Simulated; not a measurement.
# Pb3Th, r2SCAN: a self-consistent calculation at fixed positions

Program: an electronic-structure code (development build), plane waves with its own PAW datasets. The cell matches entry 1538939 of the Crystallography Open Database, at 1.002 times its volume per atom.

## Input

Lengths are in Å, energies in eV and positions fractional. Keys for the starting density, mixing and convergence are left out.

```yaml
crystal:
  lattice:
    - [4.862427, 0.0, 0.0]
    - [0.0, 4.862427, 0.0]
    - [0.0, 0.0, 4.862427]
  atoms:
    - { symbol: Pb, position: [0.0, 0.5, 0.5] }
    - { symbol: Pb, position: [0.5, 0.0, 0.5] }
    - { symbol: Pb, position: [0.5, 0.5, 0.0] }
    - { symbol: Th, position: [0.0, 0.0, 0.0] }
kpoints:
  mp_grid: { grid: [4, 4, 4], shift: [0.0, 0.0, 0.0] }
magnetization:
  spin_polarized: false
scf:
  occupations: { method: cold, width: 0.0228 }
  lower_state_search: "off"
hamiltonian:
  pseudopotentials: { kind: paw }
  xc: r2scan
basis:
  ecutwfc: 500
```

## Result

- Free energy: -49008.3177 eV per cell, -12252.0794 eV per atom (its zero depends on the PAW datasets)
- Energy extrapolated to zero smearing: -49008.3174 eV per cell
- Valence electrons: 54
- k-points at the start of the run: 10
- Spin: not polarised

Electrons near each atom are the smooth valence density's integral over a sphere (radii in Å: Pb 1.40, Th 1.40). The spheres may overlap, only waves up to 11 Å⁻¹ are summed, and the values aren't ionic charges.

| Atom | Electrons |
|---|---|
| Pb 1 | 12.12 |
| Pb 2 | 12.12 |
| Pb 3 | 12.12 |
| Th 4 | 8.47 |

Long-wave Fourier components of the smooth valence density, as its integral over the cell times exp(-iG·r), in electrons:

| h k l | d, Å | Re | Im |
|---|---|---|---|
| 0 0 1 | 4.862 | -3.32 | 0.00 |
| 0 1 0 | 4.862 | -3.32 | 0.00 |
| 1 0 0 | 4.862 | -3.32 | 0.00 |
| 0 1 1 | 3.438 | -3.83 | 0.00 |
| 0 1 -1 | 3.438 | -3.83 | 0.00 |
| 1 0 1 | 3.438 | -3.83 | 0.00 |
| 1 0 -1 | 3.438 | -3.83 | 0.00 |
| 1 1 0 | 3.438 | -3.83 | 0.00 |
| 1 -1 0 | 3.438 | -3.83 | 0.00 |
| 1 1 1 | 2.807 | 24.1 | 0.00 |
| 1 1 -1 | 2.807 | 24.1 | 0.00 |
| 1 -1 1 | 2.807 | 24.1 | 0.00 |
| 1 -1 -1 | 2.807 | 24.1 | 0.00 |
| 0 0 2 | 2.431 | 19.5 | 0.00 |

This state isn't known to be the ground state.
